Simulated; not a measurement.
# CaTl, r2SCAN: a self-consistent calculation at fixed positions

Program: an electronic-structure code (development build), plane waves with its own PAW datasets. The cell matches entry 9008809 of the Crystallography Open Database, at 1.034 times its volume per atom.

## Input

Lengths are in Å, energies in eV and positions fractional. Keys for the starting density, mixing and convergence are left out.

```yaml
crystal:
  lattice:
    - [3.890383, 0.0, 0.0]
    - [0.0, 3.890383, 0.0]
    - [0.0, 0.0, 3.890383]
  atoms:
    - { symbol: Ca, position: [0.0, 0.0, 0.0] }
    - { symbol: Tl, position: [0.5, 0.5, 0.5] }
kpoints:
  mp_grid: { grid: [5, 5, 5], shift: [0.0, 0.0, 0.0] }
magnetization:
  spin_polarized: false
scf:
  occupations: { method: fermi_dirac }
  lower_state_search: "off"
hamiltonian:
  pseudopotentials: { kind: paw }
  xc: r2scan
basis:
  ecutwfc: 500
```

## Result

- Free energy: -13281.2549 eV per cell, -6640.6275 eV per atom (its zero depends on the PAW datasets)
- Energy extrapolated to zero smearing: -13281.2297 eV per cell
- Valence electrons: 23
- k-points at the start of the run: 10
- Spin: not polarised

Electrons near each atom are the smooth valence density's integral over a sphere (radii in Å: Ca 1.40, Tl 1.40). The spheres may overlap, only waves up to 11 Å⁻¹ are summed, and the values aren't ionic charges.

| Atom | Electrons |
|---|---|
| Ca 1 | 8.37 |
| Tl 2 | 11.35 |

Long-wave Fourier components of the smooth valence density, as its integral over the cell times exp(-iG·r), in electrons:

| h k l | d, Å | Re | Im |
|---|---|---|---|
| 0 0 1 | 3.890 | -2.09 | 0.00 |
| 0 1 0 | 3.890 | -2.09 | 0.00 |
| 1 0 0 | 3.890 | -2.09 | 0.00 |
| 0 1 1 | 2.751 | 11.4 | 0.00 |
| 0 1 -1 | 2.751 | 11.4 | 0.00 |
| 1 0 1 | 2.751 | 11.4 | 0.00 |
| 1 0 -1 | 2.751 | 11.4 | 0.00 |
| 1 1 0 | 2.751 | 11.4 | 0.00 |
| 1 -1 0 | 2.751 | 11.4 | 0.00 |
| 1 1 1 | 2.246 | -0.36 | 0.00 |
| 1 1 -1 | 2.246 | -0.36 | 0.00 |
| 1 -1 1 | 2.246 | -0.36 | 0.00 |
| 1 -1 -1 | 2.246 | -0.36 | 0.00 |
| 0 0 2 | 1.945 | 7.05 | 0.00 |

This state isn't known to be the ground state.
